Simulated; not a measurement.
# O2Na5SNi, a composed functional: a self-consistent calculation at fixed positions

Program: an electronic-structure code (development build), plane waves with its own PAW datasets. The cell is disordered. It was generated, and needn't be a real material.

## Input

Lengths are in Å, energies in eV and positions fractional. Keys for the starting density, mixing and convergence are left out.

```yaml
crystal:
  lattice:
    - [6.785521, -0.660357, -0.863283]
    - [-0.219626, 5.039964, 0.37991]
    - [0.21823, -0.773206, 5.270547]
  atoms:
    - { symbol: O, position: [0.134291, 0.412071, 0.302247] }
    - { symbol: O, position: [0.852774, 0.739106, 0.913146] }
    - { symbol: Na, position: [0.098498, 0.450781, 0.816197] }
    - { symbol: Na, position: [0.52322, 0.317709, 0.26679] }
    - { symbol: Na, position: [0.131364, 0.924358, 0.218921] }
    - { symbol: Na, position: [0.788147, 0.98082, 0.545024] }
    - { symbol: S, position: [0.551586, 0.573912, 0.727656] }
    - { symbol: Na, position: [0.379656, 0.047729, 0.725881] }
    - { symbol: Ni, position: [0.509356, 0.799025, 0.129585] }
kpoints:
  mp_grid: { grid: [3, 4, 4], shift: [0.5, 0.5, 0.5] }
magnetization:
  spin_polarized: false
scf:
  occupations: { method: fermi_dirac }
  lower_state_search: "off"
hamiltonian:
  pseudopotentials: { kind: paw }
  xc: { exchange: rpw86, correlation: lyp }
basis:
  ecutwfc: 420
```

## Result

- Free energy: -15413.3479 eV per cell, -1712.5942 eV per atom (its zero depends on the PAW datasets)
- Energy extrapolated to zero smearing: -15413.2381 eV per cell
- Valence electrons: 81
- k-points at the start of the run: 24
- Spin: not polarised

Electrons near each atom are the smooth valence density's integral over a sphere (radii in Å: O 0.95, Na 1.40, S 1.32, Ni 1.38). The spheres may overlap, only waves up to 11 Å⁻¹ are summed, and the values aren't ionic charges.

| Atom | Electrons |
|---|---|
| O 1 | 5.38 |
| O 2 | 5.40 |
| Na 3 | 8.24 |
| Na 4 | 8.41 |
| Na 5 | 8.33 |
| Na 6 | 8.29 |
| S 7 | 5.18 |
| Na 8 | 8.34 |
| Ni 9 | 17.28 |

Long-wave Fourier components of the smooth valence density, as its integral over the cell times exp(-iG·r), in electrons:

| h k l | d, Å | Re | Im |
|---|---|---|---|
| 1 0 0 | 6.774 | -14.3 | -4.41 |
| 0 0 1 | 5.300 | 8.73 | -8.31 |
| 0 1 0 | 4.986 | 7.02 | 12.8 |
| 1 0 -1 | 4.350 | -1.07 | -12.5 |
| 1 -1 0 | 4.347 | 1.67 | 9.66 |
| 1 0 1 | 4.018 | -8.88 | 5.08 |
| 0 1 -1 | 3.793 | -8.38 | 18.1 |
| 1 1 0 | 3.749 | -14.0 | -2.31 |
| 0 1 1 | 3.489 | -0.12 | 11.0 |
| 1 -1 1 | 3.395 | -1.24 | -0.35 |
| 2 0 0 | 3.387 | 17.7 | -8.95 |
| 1 -1 -1 | 3.328 | -4.65 | 3.39 |
| 1 1 -1 | 3.230 | -2.12 | 0.46 |
| 2 -1 0 | 3.026 | -4.32 | 9.39 |

This state isn't known to be the ground state.
